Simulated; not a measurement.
# Ir6As4Yb, PBE: a self-consistent calculation at fixed positions

Program: an electronic-structure code (development build), plane waves with its own PAW datasets. The cell is a known structure type with other elements put in, then strained and with its atoms displaced. It was generated, and needn't be a real material.

## Input

Lengths are in Å, energies in eV and positions fractional. Keys for the starting density, mixing and convergence are left out.

```yaml
crystal:
  lattice:
    - [7.177314, -0.002134, -0.031344]
    - [-3.590505, 6.282555, 0.033053]
    - [-0.016329, 0.010456, 3.787761]
  atoms:
    - { symbol: Ir, position: [0.195761, 0.799458, 0.517917] }
    - { symbol: Ir, position: [0.618734, 0.812849, 0.525065] }
    - { symbol: Ir, position: [0.189859, 0.388246, 0.522978] }
    - { symbol: As, position: [0.817897, 0.178013, 0.484225] }
    - { symbol: As, position: [0.369948, 0.201952, 0.499907] }
    - { symbol: As, position: [0.784507, 0.62448, 0.524846] }
    - { symbol: As, position: [0.319563, 0.665243, 0.005815] }
    - { symbol: Yb, position: [0.990485, 0.980503, 0.015101] }
    - { symbol: Ir, position: [0.532325, 0.462691, 0.970581] }
    - { symbol: Ir, position: [0.931785, 0.460322, 0.987279] }
    - { symbol: Ir, position: [0.530752, 0.092369, 0.986232] }
kpoints:
  mp_grid: { grid: [3, 3, 5], shift: [0.5, 0.0, 0.5] }
magnetization:
  spin_polarized: false
scf:
  occupations: { method: fermi_dirac }
  lower_state_search: "off"
hamiltonian:
  pseudopotentials: { kind: paw }
  xc: pbe
basis:
  ecutwfc: 420
```

## Result

- Free energy: -104832.7808 eV per cell, -9530.2528 eV per atom (its zero depends on the PAW datasets)
- Energy extrapolated to zero smearing: -104832.6494 eV per cell
- Valence electrons: 186
- k-points at the start of the run: 23
- Spin: not polarised

Electrons near each atom are the smooth valence density's integral over a sphere (radii in Å: Ir 1.40, As 1.40, Yb 1.40). The spheres may overlap, only waves up to 11 Å⁻¹ are summed, and the values aren't ionic charges.

| Atom | Electrons |
|---|---|
| Ir 1 | 16.17 |
| Ir 2 | 16.40 |
| Ir 3 | 16.36 |
| As 4 | 14.76 |
| As 5 | 14.80 |
| As 6 | 14.89 |
| As 7 | 14.75 |
| Yb 8 | 22.18 |
| Ir 9 | 16.32 |
| Ir 10 | 16.13 |
| Ir 11 | 16.11 |

Long-wave Fourier components of the smooth valence density, as its integral over the cell times exp(-iG·r), in electrons:

| h k l | d, Å | Re | Im |
|---|---|---|---|
| 0 1 0 | 6.281 | -2.56 | 1.77 |
| 1 -1 0 | 6.233 | 2.29 | 1.49 |
| 1 0 0 | 6.230 | -0.95 | -1.00 |
| 0 0 1 | 3.788 | -4.20 | 7.70 |
| 1 -2 0 | 3.618 | 6.15 | -2.43 |
| 1 1 0 | 3.616 | 5.58 | 5.69 |
| 2 -1 0 | 3.589 | 2.02 | 9.55 |
| 1 -1 -1 | 3.252 | -3.86 | -6.81 |
| 0 1 1 | 3.252 | -1.74 | -5.90 |
| 1 0 -1 | 3.243 | 2.83 | 4.65 |
| 0 1 -1 | 3.236 | 2.43 | 4.49 |
| 1 0 1 | 3.230 | 2.01 | -3.10 |
| 1 -1 1 | 3.222 | -0.94 | -6.03 |
| 0 2 0 | 3.141 | 5.00 | -5.15 |

This state isn't known to be the ground state.
